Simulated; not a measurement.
# La4In2Ge4, PBE: a self-consistent calculation at fixed positions

Program: an electronic-structure code (development build), plane waves with its own PAW datasets. The cell is a known structure type with other elements put in, at an estimated volume. It was generated, and needn't be a real material.

## Input

Lengths are in Å, energies in eV and positions fractional. Keys for the starting density, mixing and convergence are left out.

```yaml
crystal:
  lattice:
    - [7.504873, 0.0, 0.0]
    - [0.0, 7.504873, 0.0]
    - [0.0, 0.0, 4.302689]
  atoms:
    - { symbol: La, position: [0.17773, 0.67773, 0.5] }
    - { symbol: La, position: [0.32227, 0.17773, 0.5] }
    - { symbol: La, position: [0.82227, 0.32227, 0.5] }
    - { symbol: La, position: [0.67773, 0.82227, 0.5] }
    - { symbol: In, position: [0.0, 0.0, 0.0] }
    - { symbol: In, position: [0.5, 0.5, 0.0] }
    - { symbol: Ge, position: [0.37749, 0.87749, 0.0] }
    - { symbol: Ge, position: [0.12251, 0.37749, 0.0] }
    - { symbol: Ge, position: [0.62251, 0.12251, 0.0] }
    - { symbol: Ge, position: [0.87749, 0.62251, 0.0] }
kpoints:
  mp_grid: { grid: [3, 3, 4], shift: [0.0, 0.0, 0.5] }
magnetization:
  spin_polarized: false
scf:
  occupations: { method: fermi_dirac }
  lower_state_search: "off"
hamiltonian:
  pseudopotentials: { kind: paw }
  xc: pbe
basis:
  ecutwfc: 420
```

## Result

- Free energy: -53383.2631 eV per cell, -5338.3263 eV per atom (its zero depends on the PAW datasets)
- Energy extrapolated to zero smearing: -53383.1678 eV per cell
- Valence electrons: 126
- k-points at the start of the run: 6
- Spin: not polarised

Electrons near each atom are the smooth valence density's integral over a sphere (radii in Å: La 1.40, In 1.40, Ge 1.40). The spheres may overlap, only waves up to 11 Å⁻¹ are summed, and the values aren't ionic charges.

| Atom | Electrons |
|---|---|
| La 1 | 8.31 |
| La 2 | 8.31 |
| La 3 | 8.31 |
| La 4 | 8.31 |
| In 5 | 11.48 |
| In 6 | 11.48 |
| Ge 7 | 13.08 |
| Ge 8 | 13.08 |
| Ge 9 | 13.08 |
| Ge 10 | 13.08 |

Long-wave Fourier components of the smooth valence density, as its integral over the cell times exp(-iG·r), in electrons:

| h k l | d, Å | Re | Im |
|---|---|---|---|
| 1 1 0 | 5.307 | -9.85 | 0.00 |
| 1 -1 0 | 5.307 | -9.85 | 0.00 |
| 0 0 1 | 4.303 | 39.4 | 0.00 |
| 0 2 0 | 3.752 | 5.66 | 0.00 |
| 2 0 0 | 3.752 | 5.66 | 0.00 |
| 1 2 0 | 3.356 | 15.3 | 0.00 |
| 1 -2 0 | 3.356 | -15.3 | 0.00 |
| 2 1 0 | 3.356 | -15.3 | 0.00 |
| 2 -1 0 | 3.356 | 15.3 | 0.00 |
| 1 1 1 | 3.342 | -1.02 | 0.00 |
| 1 1 -1 | 3.342 | -1.02 | 0.00 |
| 1 -1 1 | 3.342 | -1.02 | 0.00 |
| 1 -1 -1 | 3.342 | -1.02 | 0.00 |
| 0 2 1 | 2.828 | 24.1 | 0.00 |

This state isn't known to be the ground state.
